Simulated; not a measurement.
# NaWO2, r2SCAN with spin-orbit coupling: a self-consistent calculation at fixed positions

Program: an electronic-structure code (development build), plane waves with its own PAW datasets. The cell is a known structure type with other elements put in, then strained and with its atoms displaced. It was generated, and needn't be a real material.

## Input

Lengths are in Å, energies in eV and positions fractional. Keys for the starting density, mixing and convergence are left out.

```yaml
crystal:
  lattice:
    - [1.488782, 2.580248, -0.045349]
    - [-1.463468, 2.565633, 0.009297]
    - [-0.109294, -1.75371, 5.574115]
  atoms:
    - { symbol: Na, position: [0.033765, 0.992389, 0.983918] }
    - { symbol: W, position: [0.445606, 0.55383, 0.488154], spin: 1, spin_axis: [-0.0187, -0.30006, 0.95374] }
    - { symbol: O, position: [0.237877, 0.235528, 0.667374] }
    - { symbol: O, position: [0.718753, 0.769099, 0.285426] }
kpoints:
  mp_grid: { grid: [7, 7, 3], shift: [0.5, 0.5, 0.0] }
magnetization:
  noncollinear: true
  spin_orbit: true
scf:
  occupations: { method: fermi_dirac }
hamiltonian:
  pseudopotentials: { kind: paw_fr }
  xc: r2scan
basis:
  ecutwfc: 500
```

## Result

- Free energy: -12998.2453 eV per cell, -3249.5613 eV per atom (its zero depends on the PAW datasets)
- Energy extrapolated to zero smearing: -12998.2185 eV per cell
- Valence electrons: 35
- k-points at the start of the run: 147
- Spin: spinor wavefunctions, with every site's spin moment under 0.01 μB

Electrons near each atom are the smooth valence density's integral over a sphere (radii in Å: Na 1.40, W 1.40, O 0.95). The spheres may overlap, only waves up to 11 Å⁻¹ are summed, and the values aren't ionic charges.

| Atom | Electrons |
|---|---|
| Na 1 | 8.49 |
| W 2 | 13.50 |
| O 3 | 5.97 |
| O 4 | 5.89 |

Long-wave Fourier components of the smooth valence density, as its integral over the cell times exp(-iG·r), in electrons:

| h k l | d, Å | Re | Im |
|---|---|---|---|
| 0 0 1 | 5.559 | -7.32 | -0.65 |
| 0 0 2 | 2.779 | 6.80 | 0.40 |
| 1 1 -1 | 2.548 | 2.45 | -1.28 |
| 0 1 0 | 2.529 | 1.34 | 2.28 |
| 1 0 0 | 2.526 | -0.10 | -3.35 |
| 1 0 -1 | 2.483 | 4.33 | -0.26 |
| 1 1 0 | 2.449 | 4.09 | -1.92 |
| 0 1 -1 | 2.421 | 3.88 | -1.38 |
| 1 1 -2 | 2.203 | 15.3 | -3.66 |
| 0 1 1 | 2.199 | 16.3 | 0.40 |
| 1 0 1 | 2.151 | 15.9 | 3.03 |
| 1 0 -2 | 2.075 | 5.30 | -3.78 |
| 1 1 1 | 2.024 | 3.61 | -0.02 |
| 0 1 -2 | 2.002 | 5.17 | -0.01 |

This state isn't known to be the ground state.
